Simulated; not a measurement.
# B8Os6Sc2, LDA: a self-consistent calculation at fixed positions

Program: an electronic-structure code (development build), plane waves with its own PAW datasets. The cell is a slab in vacuum. It was generated, and needn't be a real material.

## Input

Lengths are in Å, energies in eV and positions fractional. Keys for the starting density, mixing and convergence are left out.

```yaml
crystal:
  lattice:
    - [3.046027, 0.0, 0.0]
    - [0.236822, -10.156568, 0.0]
    - [0.0, 0.0, 14.31723]
  atoms:
    - { symbol: B, position: [0.615306, 0.767467, 0.023977] }
    - { symbol: B, position: [0.708948, 0.23145, 0.267816] }
    - { symbol: Os, position: [0.608283, 0.391578, 0.405683] }
    - { symbol: Os, position: [0.168384, 0.881315, 0.322056] }
    - { symbol: Os, position: [0.189738, 0.592014, 0.308119] }
    - { symbol: Os, position: [0.586358, 0.108013, 0.392315] }
    - { symbol: B, position: [0.704951, 0.73484, 0.250356] }
    - { symbol: B, position: [0.731859, 0.252558, 0.034646] }
    - { symbol: Sc, position: [0.673676, 0.004622, 0.148408] }
    - { symbol: Sc, position: [0.643082, 0.502244, 0.136673] }
    - { symbol: B, position: [0.160049, 0.902911, 0.010353] }
    - { symbol: B, position: [0.135077, 0.372391, 0.258502] }
    - { symbol: B, position: [0.155391, 0.099175, 0.282122] }
    - { symbol: B, position: [0.154937, 0.600901, 0.018928] }
    - { symbol: Os, position: [0.164957, 0.749895, 0.135527] }
    - { symbol: Os, position: [0.120317, 0.251209, 0.157847] }
kpoints:
  mp_grid: { grid: [6, 2, 1], shift: [0.5, 0.5, 0.0] }
magnetization:
  spin_polarized: false
scf:
  occupations: { method: gaussian, width: 0.0455 }
  lower_state_search: "off"
hamiltonian:
  pseudopotentials: { kind: paw }
  xc: lda
basis:
  ecutwfc: 420
```

## Result

- Free energy: -72068.7575 eV per cell, -4504.2973 eV per atom (its zero depends on the PAW datasets)
- Energy extrapolated to zero smearing: -72068.7539 eV per cell
- Valence electrons: 142
- k-points at the start of the run: 6
- Spin: not polarised

Electrons near each atom are the smooth valence density's integral over a sphere (radii in Å: B 1.15, Os 1.40, Sc 1.40). The spheres may overlap, only waves up to 11 Å⁻¹ are summed, and the values aren't ionic charges.

| Atom | Electrons |
|---|---|
| B 1 | 2.74 |
| B 2 | 3.12 |
| Os 3 | 14.39 |
| Os 4 | 14.61 |
| Os 5 | 14.72 |
| Os 6 | 14.74 |
| B 7 | 3.01 |
| B 8 | 2.29 |
| Sc 9 | 9.59 |
| Sc 10 | 9.69 |
| B 11 | 2.35 |
| B 12 | 3.07 |
| B 13 | 3.08 |
| B 14 | 2.38 |
| Os 15 | 15.18 |
| Os 16 | 15.44 |

Long-wave Fourier components of the smooth valence density, as its integral over the cell times exp(-iG·r), in electrons:

| h k l | d, Å | Re | Im |
|---|---|---|---|
| 0 0 1 | 14.317 | 5.05 | -101 |
| 0 1 0 | 10.157 | -1.02 | -0.98 |
| 0 1 1 | 8.284 | 0.35 | 13.4 |
| 0 1 -1 | 8.284 | -1.38 | 12.6 |
| 0 0 2 | 7.159 | -23.3 | 0.98 |
| 0 1 2 | 5.851 | 5.90 | -4.73 |
| 0 1 -2 | 5.851 | -7.04 | -8.79 |
| 0 2 0 | 5.078 | -3.39 | 0.17 |
| 0 2 1 | 4.786 | -15.0 | 0.70 |
| 0 2 -1 | 4.786 | -12.0 | -3.70 |
| 0 0 3 | 4.772 | 3.62 | -26.8 |
| 0 1 3 | 4.319 | -9.23 | 11.4 |
| 0 1 -3 | 4.319 | 13.9 | 11.7 |
| 0 2 2 | 4.142 | -0.37 | 20.1 |

This state isn't known to be the ground state.
